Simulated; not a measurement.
# NaO2Rh, a composed functional: a self-consistent calculation at fixed positions

Program: an electronic-structure code (development build), plane waves with its own PAW datasets. The cell matches entry 1540092 of the Crystallography Open Database, at 0.974 times its volume per atom.

## Input

Lengths are in Å, energies in eV and positions fractional. Keys for the starting density, mixing and convergence are left out.

```yaml
crystal:
  lattice:
    - [1.53516749, 0.88633357, 5.13110068]
    - [-1.53516749, 0.88633357, 5.13110068]
    - [0.0, -1.77265722, 5.13110068]
  atoms:
    - { symbol: Na, position: [0.0, 0.0, 0.0] }
    - { symbol: O, position: [0.234, 0.234, 0.234] }
    - { symbol: O, position: [0.766, 0.766, 0.766] }
    - { symbol: Rh, position: [0.5, 0.5, 0.5] }
kpoints:
  mp_grid: { grid: [7, 7, 7], shift: [0.5, 0.5, 0.5] }
magnetization:
  spin_polarized: false
scf:
  occupations: { method: fermi_dirac }
  lower_state_search: "off"
hamiltonian:
  pseudopotentials: { kind: paw }
  xc:
    exchange: { pbe: { weight: 1.0, kappa: 0.672, mu: 0.1149 } }
    correlation: lyp
basis:
  ecutwfc: 420
```

## Result

- Free energy: -8911.7589 eV per cell, -2227.9397 eV per atom (its zero depends on the PAW datasets)
- Energy extrapolated to zero smearing: -8911.7587 eV per cell
- Valence electrons: 38
- k-points at the start of the run: 44
- Spin: not polarised

Electrons near each atom are the smooth valence density's integral over a sphere (radii in Å: Na 1.40, O 0.95, Rh 1.40). The spheres may overlap, only waves up to 11 Å⁻¹ are summed, and the values aren't ionic charges.

| Atom | Electrons |
|---|---|
| Na 1 | 8.57 |
| O 2 | 5.69 |
| O 3 | 5.69 |
| Rh 4 | 16.71 |

Long-wave Fourier components of the smooth valence density, as its integral over the cell times exp(-iG·r), in electrons:

| h k l | d, Å | Re | Im |
|---|---|---|---|
| 1 1 1 | 5.131 | -9.54 | 0.00 |
| 0 1 0 | 2.620 | -2.36 | 0.00 |
| 1 0 0 | 2.620 | -2.36 | 0.00 |
| 0 0 1 | 2.620 | -2.36 | 0.00 |
| 2 2 2 | 2.566 | 8.78 | 0.00 |
| 0 1 1 | 2.513 | 7.53 | 0.00 |
| 1 0 1 | 2.513 | 7.53 | 0.00 |
| 1 1 0 | 2.513 | 7.53 | 0.00 |
| 1 2 1 | 2.188 | 19.5 | 0.00 |
| 2 1 1 | 2.188 | 19.5 | 0.00 |
| 1 1 2 | 2.188 | 19.5 | 0.00 |
| 2 2 1 | 2.012 | 1.40 | 0.00 |
| 1 2 2 | 2.012 | 1.40 | 0.00 |
| 2 1 2 | 2.012 | 1.40 | 0.00 |

This state isn't known to be the ground state.
